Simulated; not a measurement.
# Yb2Ni4Ge4, PBE: a self-consistent calculation at fixed positions

Program: an electronic-structure code (development build), plane waves with its own PAW datasets. The cell matches entry 1539038 of the Crystallography Open Database, at 1.019 times its volume per atom.

## Input

Lengths are in Å, energies in eV and positions fractional. Keys for the starting density, mixing and convergence are left out.

```yaml
crystal:
  lattice:
    - [-4.02649457, 4.02649457, 9.79501916]
    - [2.01324729, -2.01324729, 4.89750958]
    - [2.01324729, 2.01324729, -4.89750958]
  atoms:
    - { symbol: Yb, position: [0.0, 0.0, 0.0] }
    - { symbol: Yb, position: [0.5, 0.0, 0.0] }
    - { symbol: Ni, position: [0.375, 0.25, 0.5] }
    - { symbol: Ni, position: [0.875, 0.25, 0.5] }
    - { symbol: Ni, position: [0.125, 0.75, 0.5] }
    - { symbol: Ni, position: [0.625, 0.75, 0.5] }
    - { symbol: Ge, position: [0.1875, 0.375, 0.0] }
    - { symbol: Ge, position: [0.6875, 0.375, 0.0] }
    - { symbol: Ge, position: [0.3125, 0.625, 0.0] }
    - { symbol: Ge, position: [0.8125, 0.625, 0.0] }
kpoints:
  mp_grid: { grid: [3, 5, 6], shift: [0.0, 0.0, 0.5] }
magnetization:
  spin_polarized: false
scf:
  occupations: { method: fermi_dirac, width: 0.1382 }
hamiltonian:
  pseudopotentials: { kind: paw }
  xc: pbe
basis:
  ecutwfc: 420
```

## Result

- Free energy: -68135.0031 eV per cell, -6813.5003 eV per atom (its zero depends on the PAW datasets)
- Energy extrapolated to zero smearing: -68134.6329 eV per cell
- Valence electrons: 176
- k-points at the start of the run: 45
- Spin: not polarised

Electrons near each atom are the smooth valence density's integral over a sphere (radii in Å: Yb 1.40, Ni 1.38, Ge 1.40). The spheres may overlap, only waves up to 11 Å⁻¹ are summed, and the values aren't ionic charges.

| Atom | Electrons |
|---|---|
| Yb 1 | 22.09 |
| Yb 2 | 22.09 |
| Ni 3 | 17.77 |
| Ni 4 | 17.77 |
| Ni 5 | 17.77 |
| Ni 6 | 17.77 |
| Ge 7 | 13.30 |
| Ge 8 | 13.30 |
| Ge 9 | 13.30 |
| Ge 10 | 13.30 |

Long-wave Fourier components of the smooth valence density, as its integral over the cell times exp(-iG·r), in electrons:

| h k l | d, Å | Re | Im |
|---|---|---|---|
| 2 1 -1 | 4.897 | -23.7 | 0.00 |
| 0 1 0 | 3.724 | 6.16 | 0.00 |
| 2 0 -1 | 3.724 | 6.16 | 0.00 |
| 0 1 -1 | 3.724 | 6.16 | 0.00 |
| 2 0 0 | 3.724 | 6.16 | 0.00 |
| 0 0 1 | 2.847 | 16.1 | 0.00 |
| 2 -1 0 | 2.847 | 16.1 | 0.00 |
| 2 2 -1 | 2.536 | 53.9 | 0.00 |
| 4 1 -2 | 2.536 | 53.9 | 0.00 |
| 2 2 -2 | 2.536 | 53.9 | 0.00 |
| 4 1 -1 | 2.536 | 53.9 | 0.00 |
| 0 2 -1 | 2.461 | 77.4 | 0.00 |
| 2 1 -2 | 2.461 | 77.4 | 0.00 |
| 2 1 0 | 2.461 | 77.4 | 0.00 |

This state isn't known to be the ground state.
